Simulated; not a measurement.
# Cu5P2, a composed functional: a self-consistent calculation at fixed positions

Program: an electronic-structure code (development build), plane waves with its own PAW datasets. The cell is a crystal's, with a point defect. It was generated, and needn't be a real material.

## Input

Lengths are in Å, energies in eV and positions fractional. Keys for the starting density, mixing and convergence are left out.

```yaml
crystal:
  lattice:
    - [4.250253, -0.159678, -0.141256]
    - [-2.263412, 3.641657, 0.101421]
    - [-0.248061, 0.062442, 7.375003]
  atoms:
    - { symbol: Cu, position: [0.986137, 0.969735, 0.220702] }
    - { symbol: P, position: [0.323245, 0.65938, 0.297079] }
    - { symbol: P, position: [0.647264, 0.278216, 0.698128] }
    - { symbol: Cu, position: [0.286727, 0.65241, 0.583535] }
    - { symbol: Cu, position: [0.630794, 0.364913, 0.433556] }
    - { symbol: Cu, position: [0.29083, 0.65848, 0.941596] }
    - { symbol: Cu, position: [0.669524, 0.329253, 0.076228] }
kpoints:
  mp_grid: { grid: [5, 5, 3], shift: [0.5, 0.5, 0.5] }
magnetization:
  spin_polarized: false
scf:
  occupations: { method: cold, width: 0.1992 }
  lower_state_search: "off"
hamiltonian:
  pseudopotentials: { kind: paw }
  xc: { exchange: { rpw86: 0.45, b88: 0.55 }, correlation: pbesol }
basis:
  ecutwfc: 420
```

## Result

- Free energy: -34769.7474 eV per cell, -4967.1068 eV per atom (its zero depends on the PAW datasets)
- Energy extrapolated to zero smearing: -34769.7467 eV per cell
- Valence electrons: 105
- k-points at the start of the run: 38
- Spin: not polarised

Electrons near each atom are the smooth valence density's integral over a sphere (radii in Å: Cu 1.40, P 1.39). The spheres may overlap, only waves up to 11 Å⁻¹ are summed, and the values aren't ionic charges.

| Atom | Electrons |
|---|---|
| Cu 1 | 18.60 |
| P 2 | 4.76 |
| P 3 | 4.75 |
| Cu 4 | 18.86 |
| Cu 5 | 19.03 |
| Cu 6 | 18.33 |
| Cu 7 | 18.47 |

Long-wave Fourier components of the smooth valence density, as its integral over the cell times exp(-iG·r), in electrons:

| h k l | d, Å | Re | Im |
|---|---|---|---|
| 0 0 1 | 7.362 | 1.48 | -17.8 |
| 1 -1 0 | 3.764 | -18.6 | -6.92 |
| 0 0 2 | 3.681 | 20.4 | -10.2 |
| 0 1 0 | 3.554 | -21.5 | 3.04 |
| 1 0 0 | 3.522 | -12.5 | -4.02 |
| 1 -1 -1 | 3.445 | 17.0 | 22.6 |
| 1 -1 1 | 3.266 | -23.1 | -16.6 |
| 1 0 -1 | 3.239 | -15.3 | 11.5 |
| 0 1 1 | 3.217 | -9.27 | -13.3 |
| 0 1 -1 | 3.184 | 20.6 | 14.0 |
| 1 0 1 | 3.119 | 26.5 | -9.48 |
| 1 -1 -2 | 2.723 | -29.3 | -4.13 |
| 1 0 -2 | 2.608 | -27.1 | 1.99 |
| 0 1 2 | 2.574 | -31.3 | -6.50 |

This state isn't known to be the ground state.
